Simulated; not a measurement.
# K4N4C4S4, r2SCAN: a self-consistent calculation at fixed positions

Program: an electronic-structure code (development build), plane waves with its own PAW datasets. The cell matches entry 1010625 of the Crystallography Open Database, at 0.986 times its volume per atom.

## Input

Lengths are in Å, energies in eV and positions fractional. Keys for the starting density, mixing and convergence are left out.

```yaml
crystal:
  lattice:
    - [6.627819, 0.0, 0.0]
    - [0.0, 7.543374, 0.0]
    - [0.0, 0.0, 6.60294]
  atoms:
    - { symbol: K, position: [0.212, 0.0, 0.75] }
    - { symbol: K, position: [0.788, 0.5, 0.25] }
    - { symbol: K, position: [0.788, 0.0, 0.25] }
    - { symbol: K, position: [0.212, 0.5, 0.75] }
    - { symbol: "N", position: [0.08, 0.25, 0.4] }
    - { symbol: "N", position: [0.92, 0.25, 0.9] }
    - { symbol: "N", position: [0.08, 0.75, 0.1] }
    - { symbol: "N", position: [0.92, 0.75, 0.6] }
    - { symbol: C, position: [0.205, 0.25, 0.28] }
    - { symbol: C, position: [0.795, 0.25, 0.78] }
    - { symbol: C, position: [0.205, 0.75, 0.22] }
    - { symbol: C, position: [0.795, 0.75, 0.72] }
    - { symbol: S, position: [0.385, 0.25, 0.095] }
    - { symbol: S, position: [0.615, 0.25, 0.595] }
    - { symbol: S, position: [0.385, 0.75, 0.405] }
    - { symbol: S, position: [0.615, 0.75, 0.905] }
kpoints:
  mp_grid: { grid: [3, 3, 3], shift: [0.5, 0.5, 0.0] }
magnetization:
  spin_polarized: false
scf:
  occupations: { method: fermi_dirac }
  lower_state_search: "off"
hamiltonian:
  pseudopotentials: { kind: paw }
  xc: r2scan
basis:
  ecutwfc: 500
```

## Result

- Free energy: -12346.7113 eV per cell, -771.6695 eV per atom (its zero depends on the PAW datasets)
- Energy extrapolated to zero smearing: -12346.7113 eV per cell
- Valence electrons: 96
- k-points at the start of the run: 8
- Spin: not polarised

Electrons near each atom are the smooth valence density's integral over a sphere (radii in Å: K 1.40, N 1.02, C 1.06, S 1.32). The spheres may overlap, only waves up to 11 Å⁻¹ are summed, and the values aren't ionic charges.

| Atom | Electrons |
|---|---|
| K 1 | 7.83 |
| K 2 | 7.83 |
| K 3 | 7.83 |
| K 4 | 7.83 |
| N 5 | 5.39 |
| N 6 | 5.39 |
| N 7 | 5.39 |
| N 8 | 5.39 |
| C 9 | 4.85 |
| C 10 | 4.85 |
| C 11 | 4.85 |
| C 12 | 4.85 |
| S 13 | 5.56 |
| S 14 | 5.56 |
| S 15 | 5.56 |
| S 16 | 5.56 |

Long-wave Fourier components of the smooth valence density, as its integral over the cell times exp(-iG·r), in electrons:

| h k l | d, Å | Re | Im |
|---|---|---|---|
| 1 0 0 | 6.628 | 12.2 | 0.00 |
| 1 0 1 | 4.678 | 3.47 | 0.00 |
| 1 0 -1 | 4.678 | -3.47 | 0.00 |
| 1 1 1 | 3.975 | -0.14 | 0.00 |
| 1 1 -1 | 3.975 | -0.14 | 0.00 |
| 1 -1 1 | 3.975 | 0.14 | 0.00 |
| 1 -1 -1 | 3.975 | 0.14 | 0.00 |
| 0 2 0 | 3.772 | -16.8 | 0.00 |
| 2 0 0 | 3.314 | -18.1 | 0.00 |
| 0 0 2 | 3.301 | -21.6 | 0.00 |
| 1 2 0 | 3.278 | -1.75 | 0.00 |
| 1 -2 0 | 3.278 | -1.75 | 0.00 |
| 0 1 2 | 3.025 | 6.46 | 0.00 |
| 0 1 -2 | 3.025 | -6.46 | 0.00 |

This state isn't known to be the ground state.
